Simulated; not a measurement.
# N3SeCAlOH8, a composed functional: a self-consistent calculation at fixed positions

Program: an electronic-structure code (development build), plane waves with its own PAW datasets. The system is an isolated atom, molecule or cluster in a periodic box.

## Input

Lengths are in Å, energies in eV and positions fractional. Keys for the starting density, mixing and convergence are left out.

```yaml
crystal:
  lattice:
    - [17.254854, 0.0, 0.0]
    - [0.0, 12.758208, 0.0]
    - [0.0, 0.0, 11.966021]
  atoms:
    - { symbol: "N", position: [0.429292183, 0.553025976, 0.428113155] }
    - { symbol: "N", position: [0.451548915, 0.448560455, 0.428634753] }
    - { symbol: Se, position: [0.495374281, 0.414827624, 0.574568142] }
    - { symbol: C, position: [0.590468819, 0.489496909, 0.555656599] }
    - { symbol: Al, position: [0.661638053, 0.410289519, 0.455986847] }
    - { symbol: O, position: [0.359236129, 0.561571599, 0.479730244] }
    - { symbol: "N", position: [0.303383611, 0.580852931, 0.399489842] }
    - { symbol: H, position: [0.467773797, 0.60140982, 0.471504023] }
    - { symbol: H, position: [0.49426091, 0.44534514, 0.370815018] }
    - { symbol: H, position: [0.582871257, 0.564140824, 0.521441554] }
    - { symbol: H, position: [0.621378655, 0.494531408, 0.637081569] }
    - { symbol: H, position: [0.625456264, 0.340383985, 0.362918431] }
    - { symbol: H, position: [0.748320704, 0.421284429, 0.463233651] }
    - { symbol: H, position: [0.309449335, 0.659616015, 0.379644464] }
    - { symbol: H, position: [0.251679296, 0.569183518, 0.431886084] }
kpoints:
  mp_grid: { grid: [1, 1, 1], shift: [0.0, 0.0, 0.0] }
magnetization:
  spin_polarized: false
scf:
  occupations: { method: gaussian, width: 0.1317 }
  lower_state_search: "off"
hamiltonian:
  pseudopotentials: { kind: paw }
  xc: { exchange: r2scan, correlation: pbe }
basis:
  ecutwfc: 500
```

## Result

- Free energy: -8115.0200 eV per cell, -541.0013 eV per atom (its zero depends on the PAW datasets)
- Energy extrapolated to zero smearing: -8115.0200 eV per cell
- Valence electrons: 52
- k-points at the start of the run: 1
- Spin: not polarised

Electrons near each atom are the smooth valence density's integral over a sphere (radii in Å: N 1.02, Se 1.40, C 1.06, Al 1.40, O 0.95, H 0.66). The spheres may overlap, only waves up to 11 Å⁻¹ are summed, and the values aren't ionic charges.

| Atom | Electrons |
|---|---|
| N 1 | 5.74 |
| N 2 | 5.39 |
| Se 3 | 15.32 |
| C 4 | 4.39 |
| Al 5 | 2.49 |
| O 6 | 6.07 |
| N 7 | 5.60 |
| H 8 | 0.93 |
| H 9 | 0.98 |
| H 10 | 0.94 |
| H 11 | 0.84 |
| H 12 | 0.71 |
| H 13 | 0.73 |
| H 14 | 0.95 |
| H 15 | 1.04 |

Long-wave Fourier components of the smooth valence density, as its integral over the cell times exp(-iG·r), in electrons:

| h k l | d, Å | Re | Im |
|---|---|---|---|
| 1 0 0 | 17.255 | -39.8 | -8.23 |
| 0 1 0 | 12.758 | -44.9 | -4.68 |
| 0 0 1 | 11.966 | -44.9 | -2.32 |
| 1 1 0 | 10.258 | 41.9 | 13.8 |
| 1 -1 0 | 10.258 | 27.3 | 0.84 |
| 1 0 1 | 9.833 | 28.9 | 5.76 |
| 1 0 -1 | 9.833 | 40.1 | 8.52 |
| 0 1 1 | 8.728 | 43.6 | 5.54 |
| 0 1 -1 | 8.728 | 34.5 | 2.17 |
| 2 0 0 | 8.627 | 17.4 | 9.08 |
| 1 1 1 | 7.788 | -34.5 | -13.6 |
| 1 1 -1 | 7.788 | -37.8 | -9.80 |
| 1 -1 1 | 7.788 | -15.4 | 3.39 |
| 1 -1 -1 | 7.788 | -32.6 | -5.40 |

This state isn't known to be the ground state.
